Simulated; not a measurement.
# NdPb3, r2SCAN: a self-consistent calculation at fixed positions

Program: an electronic-structure code (development build), plane waves with its own PAW datasets. The cell matches entry 1523882 of the Crystallography Open Database, at 1.028 times its volume per atom.

## Input

Lengths are in Å, energies in eV and positions fractional. Keys for the starting density, mixing and convergence are left out.

```yaml
crystal:
  lattice:
    - [4.897547, 0.0, 0.0]
    - [0.0, 4.897547, 0.0]
    - [0.0, 0.0, 4.897547]
  atoms:
    - { symbol: Nd, position: [0.0, 0.0, 0.0] }
    - { symbol: Pb, position: [0.0, 0.5, 0.5] }
    - { symbol: Pb, position: [0.5, 0.0, 0.5] }
    - { symbol: Pb, position: [0.5, 0.5, 0.0] }
kpoints:
  mp_grid: { grid: [4, 4, 4], shift: [0.5, 0.5, 0.5] }
magnetization:
  spin_polarized: false
scf:
  occupations: { method: fermi_dirac }
  lower_state_search: standard
hamiltonian:
  pseudopotentials: { kind: paw }
  xc: r2scan
basis:
  ecutwfc: 500
```

## Result

- Free energy: -43107.1224 eV per cell, -10776.7806 eV per atom (its zero depends on the PAW datasets)
- Energy extrapolated to zero smearing: -43106.9565 eV per cell
- Valence electrons: 56
- k-points at the start of the run: 32 (the crystal's symmetry wasn't imposed)
- Spin: not polarised

Electrons near each atom are the smooth valence density's integral over a sphere (radii in Å: Nd 1.40, Pb 1.40). The spheres may overlap, only waves up to 11 Å⁻¹ are summed, and the values aren't ionic charges.

| Atom | Electrons |
|---|---|
| Nd 1 | 11.50 |
| Pb 2 | 12.06 |
| Pb 3 | 12.06 |
| Pb 4 | 12.06 |

Long-wave Fourier components of the smooth valence density, as its integral over the cell times exp(-iG·r), in electrons:

| h k l | d, Å | Re | Im |
|---|---|---|---|
| 0 0 1 | 4.897 | -0.68 | 0.00 |
| 0 1 0 | 4.897 | -0.68 | 0.00 |
| 1 0 0 | 4.897 | -0.68 | 0.00 |
| 0 1 1 | 3.463 | -0.99 | 0.00 |
| 0 1 -1 | 3.463 | -0.99 | 0.00 |
| 1 0 1 | 3.463 | -0.99 | 0.00 |
| 1 0 -1 | 3.463 | -0.99 | 0.00 |
| 1 1 0 | 3.463 | -0.99 | 0.00 |
| 1 -1 0 | 3.463 | -0.99 | 0.00 |
| 1 1 1 | 2.828 | 27.1 | 0.00 |
| 1 1 -1 | 2.828 | 27.1 | 0.00 |
| 1 -1 1 | 2.828 | 27.1 | 0.00 |
| 1 -1 -1 | 2.828 | 27.1 | 0.00 |
| 0 0 2 | 2.449 | 22.4 | 0.00 |

This state isn't known to be the ground state.
